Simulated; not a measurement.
# Se, PBE: a self-consistent calculation at fixed positions

Program: an electronic-structure code (development build), plane waves with its own PAW datasets. The system is an isolated atom, molecule or cluster in a periodic box.

## Input

Lengths are in Å, energies in eV and positions fractional. Keys for the starting density, mixing and convergence are left out.

```yaml
crystal:
  lattice:
    - [6.93115, 0.0, 0.0]
    - [0.0, 7.888708, 0.0]
    - [0.0, 0.0, 7.262804]
  atoms:
    - { symbol: Se, position: [0.291913, 0.260871, 0.697725] }
kpoints:
  mp_grid: { grid: [1, 1, 1], shift: [0.0, 0.0, 0.0] }
magnetization:
  spin_polarized: false
scf:
  occupations: { method: fermi_dirac }
  lower_state_search: "off"
hamiltonian:
  pseudopotentials: { kind: paw }
  xc: pbe
basis:
  ecutwfc: 420
```

## Result

- Free energy: -5465.9375 eV per cell, -5465.9375 eV per atom (its zero depends on the PAW datasets)
- Energy extrapolated to zero smearing: -5465.7466 eV per cell
- Valence electrons: 16
- k-points at the start of the run: 1
- Spin: not polarised

Electrons near each atom are the smooth valence density's integral over a sphere (radii in Å: Se 1.40). The spheres may overlap, only waves up to 11 Å⁻¹ are summed, and the values aren't ionic charges.

| Atom | Electrons |
|---|---|
| Se 1 | 14.46 |

Long-wave Fourier components of the smooth valence density, as its integral over the cell times exp(-iG·r), in electrons:

| h k l | d, Å | Re | Im |
|---|---|---|---|
| 0 1 0 | 7.889 | -1.02 | -14.9 |
| 0 0 1 | 7.263 | -4.76 | 14.0 |
| 1 0 0 | 6.931 | -3.81 | -14.1 |
| 0 1 1 | 5.343 | 13.4 | 3.56 |
| 0 1 -1 | 5.343 | -12.8 | 5.35 |
| 1 1 0 | 5.207 | -13.0 | 4.48 |
| 1 -1 0 | 5.207 | 13.5 | -2.66 |
| 1 0 1 | 5.014 | 13.6 | 0.89 |
| 1 0 -1 | 5.014 | -11.3 | 7.59 |
| 1 1 1 | 4.232 | -0.04 | -12.8 |
| 1 1 -1 | 4.232 | 7.87 | 10.1 |
| 1 -1 1 | 4.232 | -1.71 | 12.7 |
| 1 -1 -1 | 4.232 | -6.41 | -11.1 |
| 0 2 0 | 3.944 | -12.3 | 1.70 |

This state isn't known to be the ground state.
